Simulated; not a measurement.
# S8CuFeAg4, r2SCAN: a self-consistent calculation at fixed positions

Program: an electronic-structure code (development build), plane waves with its own PAW datasets. The cell is a known structure type with other elements put in, at an estimated volume. It was generated, and needn't be a real material.

## Input

Lengths are in Å, energies in eV and positions fractional. Keys for the starting density, mixing and convergence are left out.

```yaml
crystal:
  lattice:
    - [0.0, 5.128049, 5.128049]
    - [5.128049, 0.0, 5.128049]
    - [5.128049, 5.128049, 0.0]
  atoms:
    - { symbol: S, position: [0.6148, 0.6148, 0.6148] }
    - { symbol: S, position: [0.1556, 0.6148, 0.6148] }
    - { symbol: S, position: [0.6148, 0.6148, 0.1556] }
    - { symbol: S, position: [0.6148, 0.1556, 0.6148] }
    - { symbol: S, position: [0.1317, 0.1317, 0.1317] }
    - { symbol: S, position: [0.6049, 0.1317, 0.1317] }
    - { symbol: S, position: [0.1317, 0.1317, 0.6049] }
    - { symbol: S, position: [0.1317, 0.6049, 0.1317] }
    - { symbol: Cu, position: [0.75, 0.75, 0.75] }
    - { symbol: Fe, position: [0.0, 0.0, 0.0] }
    - { symbol: Ag, position: [0.3749, 0.3749, 0.3749] }
    - { symbol: Ag, position: [0.8753, 0.3749, 0.3749] }
    - { symbol: Ag, position: [0.3749, 0.3749, 0.8753] }
    - { symbol: Ag, position: [0.3749, 0.8753, 0.3749] }
kpoints:
  mp_grid: { grid: [3, 3, 3], shift: [0.0, 0.0, 0.0] }
magnetization:
  spin_polarized: false
scf:
  occupations: { method: gaussian, width: 0.2866 }
  lower_state_search: "off"
hamiltonian:
  pseudopotentials: { kind: paw }
  xc: r2scan
basis:
  ecutwfc: 500
```

## Result

- Free energy: -48776.9203 eV per cell, -3484.0657 eV per atom (its zero depends on the PAW datasets)
- Energy extrapolated to zero smearing: -48776.6824 eV per cell
- Valence electrons: 159
- k-points at the start of the run: 4
- Spin: not polarised

Electrons near each atom are the smooth valence density's integral over a sphere (radii in Å: S 1.32, Cu 1.40, Fe 1.40, Ag 1.40). The spheres may overlap, only waves up to 11 Å⁻¹ are summed, and the values aren't ionic charges.

| Atom | Electrons |
|---|---|
| S 1 | 5.32 |
| S 2 | 5.32 |
| S 3 | 5.32 |
| S 4 | 5.32 |
| S 5 | 5.31 |
| S 6 | 5.31 |
| S 7 | 5.31 |
| S 8 | 5.31 |
| Cu 9 | 18.36 |
| Fe 10 | 15.49 |
| Ag 11 | 18.29 |
| Ag 12 | 18.29 |
| Ag 13 | 18.29 |
| Ag 14 | 18.29 |

Long-wave Fourier components of the smooth valence density, as its integral over the cell times exp(-iG·r), in electrons:

| h k l | d, Å | Re | Im |
|---|---|---|---|
| 0 0 1 | 5.921 | -11.5 | -8.41 |
| 0 1 0 | 5.921 | -11.5 | -8.41 |
| 1 0 0 | 5.921 | -11.5 | -8.41 |
| 1 1 1 | 5.921 | -11.5 | 8.41 |
| 0 1 1 | 5.128 | -2.40 | 0.00 |
| 1 0 1 | 5.128 | -2.40 | 0.00 |
| 1 1 0 | 5.128 | -2.40 | 0.00 |
| 0 1 -1 | 3.626 | 28.3 | 0.00 |
| 1 0 -1 | 3.626 | 28.3 | 0.00 |
| 1 1 2 | 3.626 | 28.3 | 0.00 |
| 1 2 1 | 3.626 | 28.3 | 0.00 |
| 1 -1 0 | 3.626 | 28.3 | 0.00 |
| 2 1 1 | 3.626 | 28.3 | 0.00 |
| 0 1 2 | 3.092 | 29.2 | -32.5 |

This state isn't known to be the ground state.
